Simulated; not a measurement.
# Ni4O2B4, a composed functional +U: a self-consistent calculation at fixed positions

Program: an electronic-structure code (development build), plane waves with its own PAW datasets. The cell is a crystal's, with a point defect. It was generated, and needn't be a real material.

## Input

Lengths are in Å, energies in eV and positions fractional. Keys for the starting density, mixing and convergence are left out.

```yaml
crystal:
  lattice:
    - [3.787679, 2.176716, -0.086384]
    - [3.922982, -2.39561, 0.080795]
    - [0.022643, -2.107137, -4.731937]
  atoms:
    - { symbol: Ni, position: [0.488106, 0.565519, 0.786624] }
    - { symbol: Ni, position: [0.150415, 0.302844, 0.732646] }
    - { symbol: Ni, position: [0.493666, 0.431828, 0.203065] }
    - { symbol: Ni, position: [0.845008, 0.71223, 0.298083] }
    - { symbol: O, position: [0.48994, 0.818796, 0.974319] }
    - { symbol: B, position: [0.613076, 0.536207, 0.504733] }
    - { symbol: B, position: [0.499787, 0.157409, 0.035179] }
    - { symbol: B, position: [0.346542, 0.488098, 0.469299] }
    - { symbol: O, position: [0.830047, 0.903072, 0.718629] }
    - { symbol: B, position: [0.155625, 0.099835, 0.261346] }
kpoints:
  mp_grid: { grid: [5, 5, 4], shift: [0.5, 0.0, 0.0] }
magnetization:
  spin_polarized: false
scf:
  occupations: { method: fermi_dirac }
  lower_state_search: "off"
hamiltonian:
  pseudopotentials: { kind: paw }
  xc: { exchange: { rpw86: 0.54, slater: 0.46 }, correlation: vwn5 }
  hubbard:
    projectors: all-electron-ortho-atomic
    sites: [{ species: Ni, l: d, u_eff: 5.7 }]
total_charge: -2
basis:
  ecutwfc: 420
```

## Result

- Free energy: -25070.7293 eV per cell, -2507.0729 eV per atom (its zero depends on the PAW datasets)
- Energy extrapolated to zero smearing: -25070.6716 eV per cell
- Valence electrons: 98
- k-points at the start of the run: 51
- Spin: not polarised

Electrons near each atom are the smooth valence density's integral over a sphere (radii in Å: Ni 1.38, O 0.95, B 1.15). The spheres may overlap, only waves up to 11 Å⁻¹ are summed, and the values aren't ionic charges.

| Atom | Electrons |
|---|---|
| Ni 1 | 19.98 |
| Ni 2 | 18.89 |
| Ni 3 | 19.80 |
| Ni 4 | 19.09 |
| O 5 | 6.03 |
| B 6 | 4.70 |
| B 7 | 4.23 |
| B 8 | 4.81 |
| O 9 | 5.55 |
| B 10 | 2.46 |

Eigenvalues of the Hubbard occupation matrices (for one spin):

- Ni 1 3d: 0.77 0.87 0.91 0.94 0.96
- Ni 2 3d: 0.82 0.88 0.92 0.94 0.96
- Ni 3 3d: 0.82 0.86 0.91 0.93 0.97
- Ni 4 3d: 0.82 0.87 0.91 0.93 0.96

Long-wave Fourier components of the smooth valence density, as its integral over the cell times exp(-iG·r), in electrons:

| h k l | d, Å | Re | Im |
|---|---|---|---|
| 0 0 1 | 4.806 | 3.39 | 4.09 |
| 1 1 0 | 3.850 | -2.07 | 3.20 |
| 0 1 0 | 3.805 | -31.2 | 5.14 |
| 1 0 0 | 3.630 | -18.2 | 0.87 |
| 0 1 1 | 3.626 | 11.4 | 0.08 |
| 1 0 -1 | 3.486 | -33.4 | -5.15 |
| 1 1 -1 | 3.013 | -6.55 | -3.40 |
| 1 1 1 | 2.997 | 22.3 | -4.50 |
| 0 1 -1 | 2.594 | -10.9 | -1.97 |
| 1 0 1 | 2.531 | 3.08 | -1.62 |
| 0 1 2 | 2.428 | 7.22 | 1.81 |
| 0 0 2 | 2.403 | -40.8 | 2.73 |
| 1 0 -2 | 2.388 | 6.64 | -2.32 |
| 1 -1 -1 | 2.279 | 28.0 | 1.97 |

This state isn't known to be the ground state.
